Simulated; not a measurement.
# Na5SCoO2, PBEsol: a self-consistent calculation at fixed positions

Program: an electronic-structure code (development build), plane waves with its own PAW datasets. The cell matches entry 1534561 of the Crystallography Open Database, at 0.991 times its volume per atom.

## Input

Lengths are in Å, energies in eV and positions fractional. Keys for the starting density, mixing and convergence are left out.

```yaml
crystal:
  lattice:
    - [4.584385, 0.0, 0.0]
    - [0.0, 4.584385, 0.0]
    - [0.0, 0.0, 8.032172]
  atoms:
    - { symbol: Na, position: [0.0, 0.0, 0.5] }
    - { symbol: S, position: [0.5, 0.5, 0.5] }
    - { symbol: Na, position: [0.0, 0.5, 0.2558] }
    - { symbol: Na, position: [0.5, 0.0, 0.2558] }
    - { symbol: Na, position: [0.0, 0.5, 0.7442] }
    - { symbol: Na, position: [0.5, 0.0, 0.7442] }
    - { symbol: Co, position: [0.0, 0.0, 0.0] }
    - { symbol: O, position: [0.0, 0.0, 0.2187] }
    - { symbol: O, position: [0.0, 0.0, 0.7813] }
kpoints:
  mp_grid: { grid: [4, 4, 3], shift: [0.0, 0.0, 0.0] }
magnetization:
  spin_polarized: false
scf:
  occupations: { method: fermi_dirac, width: 0.0645 }
  lower_state_search: "off"
hamiltonian:
  pseudopotentials: { kind: paw }
  xc: pbesol
basis:
  ecutwfc: 420
```

## Result

- Free energy: -14482.4965 eV per cell, -1609.1663 eV per atom (its zero depends on the PAW datasets)
- Energy extrapolated to zero smearing: -14482.4023 eV per cell
- Valence electrons: 80
- k-points at the start of the run: 12
- Spin: not polarised

Electrons near each atom are the smooth valence density's integral over a sphere (radii in Å: Na 1.40, S 1.32, Co 1.39, O 0.95). The spheres may overlap, only waves up to 11 Å⁻¹ are summed, and the values aren't ionic charges.

| Atom | Electrons |
|---|---|
| Na 1 | 8.40 |
| S 2 | 5.23 |
| Na 3 | 8.38 |
| Na 4 | 8.38 |
| Na 5 | 8.38 |
| Na 6 | 8.38 |
| Co 7 | 17.37 |
| O 8 | 5.67 |
| O 9 | 5.67 |

Long-wave Fourier components of the smooth valence density, as its integral over the cell times exp(-iG·r), in electrons:

| h k l | d, Å | Re | Im |
|---|---|---|---|
| 0 0 1 | 8.032 | 3.34 | 0.00 |
| 0 1 0 | 4.584 | 28.9 | 0.00 |
| 1 0 0 | 4.584 | 28.9 | 0.00 |
| 0 0 2 | 4.016 | -13.5 | 0.00 |
| 0 1 1 | 3.982 | 12.8 | 0.00 |
| 0 1 -1 | 3.982 | 12.8 | 0.00 |
| 1 0 1 | 3.982 | 12.8 | 0.00 |
| 1 0 -1 | 3.982 | 12.8 | 0.00 |
| 1 1 0 | 3.242 | 4.87 | 0.00 |
| 1 -1 0 | 3.242 | 4.87 | 0.00 |
| 0 1 2 | 3.021 | 8.11 | 0.00 |
| 0 1 -2 | 3.021 | 8.11 | 0.00 |
| 1 0 2 | 3.021 | 8.11 | 0.00 |
| 1 0 -2 | 3.021 | 8.11 | 0.00 |

This state isn't known to be the ground state.
